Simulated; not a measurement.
# Br2Mo6Se6, r2SCAN: a self-consistent calculation at fixed positions

Program: an electronic-structure code (development build), plane waves with its own PAW datasets. The cell is a known structure type with other elements put in, then strained and with its atoms displaced. It was generated, and needn't be a real material.

## Input

Lengths are in Å, energies in eV and positions fractional. Keys for the starting density, mixing and convergence are left out.

```yaml
crystal:
  lattice:
    - [6.885552, 0.003094, 0.000474]
    - [-0.528764, 6.864343, -0.002986]
    - [-0.531636, -0.577791, 6.852025]
  atoms:
    - { symbol: Br, position: [0.190336, 0.193179, 0.193091] }
    - { symbol: Br, position: [0.813107, 0.80517, 0.806807] }
    - { symbol: Mo, position: [0.216486, 0.419101, 0.554275] }
    - { symbol: Mo, position: [0.552125, 0.215772, 0.40879] }
    - { symbol: Mo, position: [0.411629, 0.547117, 0.2249] }
    - { symbol: Mo, position: [0.783087, 0.590725, 0.452743] }
    - { symbol: Mo, position: [0.456008, 0.778215, 0.591317] }
    - { symbol: Mo, position: [0.595569, 0.442943, 0.78575] }
    - { symbol: Se, position: [0.385773, 0.137421, 0.719471] }
    - { symbol: Se, position: [0.7356, 0.38055, 0.137828] }
    - { symbol: Se, position: [0.130874, 0.721038, 0.373191] }
    - { symbol: Se, position: [0.627073, 0.863586, 0.280362] }
    - { symbol: Se, position: [0.274613, 0.63372, 0.869014] }
    - { symbol: Se, position: [0.855043, 0.286351, 0.640147] }
kpoints:
  mp_grid: { grid: [3, 3, 3], shift: [0.5, 0.5, 0.0] }
magnetization:
  spin_polarized: false
scf:
  occupations: { method: cold, width: 0.1106 }
  lower_state_search: "off"
hamiltonian:
  pseudopotentials: { kind: paw }
  xc: r2scan
basis:
  ecutwfc: 500
```

## Result

- Free energy: -68267.5233 eV per cell, -4876.2517 eV per atom (its zero depends on the PAW datasets)
- Energy extrapolated to zero smearing: -68267.5264 eV per cell
- Valence electrons: 194
- k-points at the start of the run: 14
- Spin: not polarised

Electrons near each atom are the smooth valence density's integral over a sphere (radii in Å: Br 1.40, Mo 1.40, Se 1.40). The spheres may overlap, only waves up to 11 Å⁻¹ are summed, and the values aren't ionic charges.

| Atom | Electrons |
|---|---|
| Br 1 | 6.07 |
| Br 2 | 6.08 |
| Mo 3 | 12.59 |
| Mo 4 | 12.62 |
| Mo 5 | 12.61 |
| Mo 6 | 12.68 |
| Mo 7 | 12.62 |
| Mo 8 | 12.70 |
| Se 9 | 15.24 |
| Se 10 | 15.20 |
| Se 11 | 15.21 |
| Se 12 | 15.23 |
| Se 13 | 15.17 |
| Se 14 | 15.29 |

Long-wave Fourier components of the smooth valence density, as its integral over the cell times exp(-iG·r), in electrons:

| h k l | d, Å | Re | Im |
|---|---|---|---|
| 0 0 1 | 6.852 | -40.9 | 0.75 |
| 1 0 0 | 6.841 | -40.4 | 2.83 |
| 0 1 0 | 6.840 | -42.8 | 1.05 |
| 0 1 -1 | 5.059 | -16.2 | -0.91 |
| 1 0 -1 | 5.057 | -12.0 | 0.51 |
| 1 -1 0 | 5.051 | -19.3 | -2.10 |
| 1 0 1 | 4.651 | 13.9 | -1.57 |
| 0 1 1 | 4.649 | 14.8 | -1.22 |
| 1 1 0 | 4.648 | 12.6 | 0.50 |
| 1 1 -1 | 4.068 | 13.7 | -3.45 |
| 1 -1 1 | 4.067 | 12.3 | -2.16 |
| 1 -1 -1 | 4.064 | 9.70 | 3.17 |
| 1 1 1 | 3.658 | 24.6 | -0.95 |
| 0 0 2 | 3.426 | -27.3 | 0.79 |

This state isn't known to be the ground state.
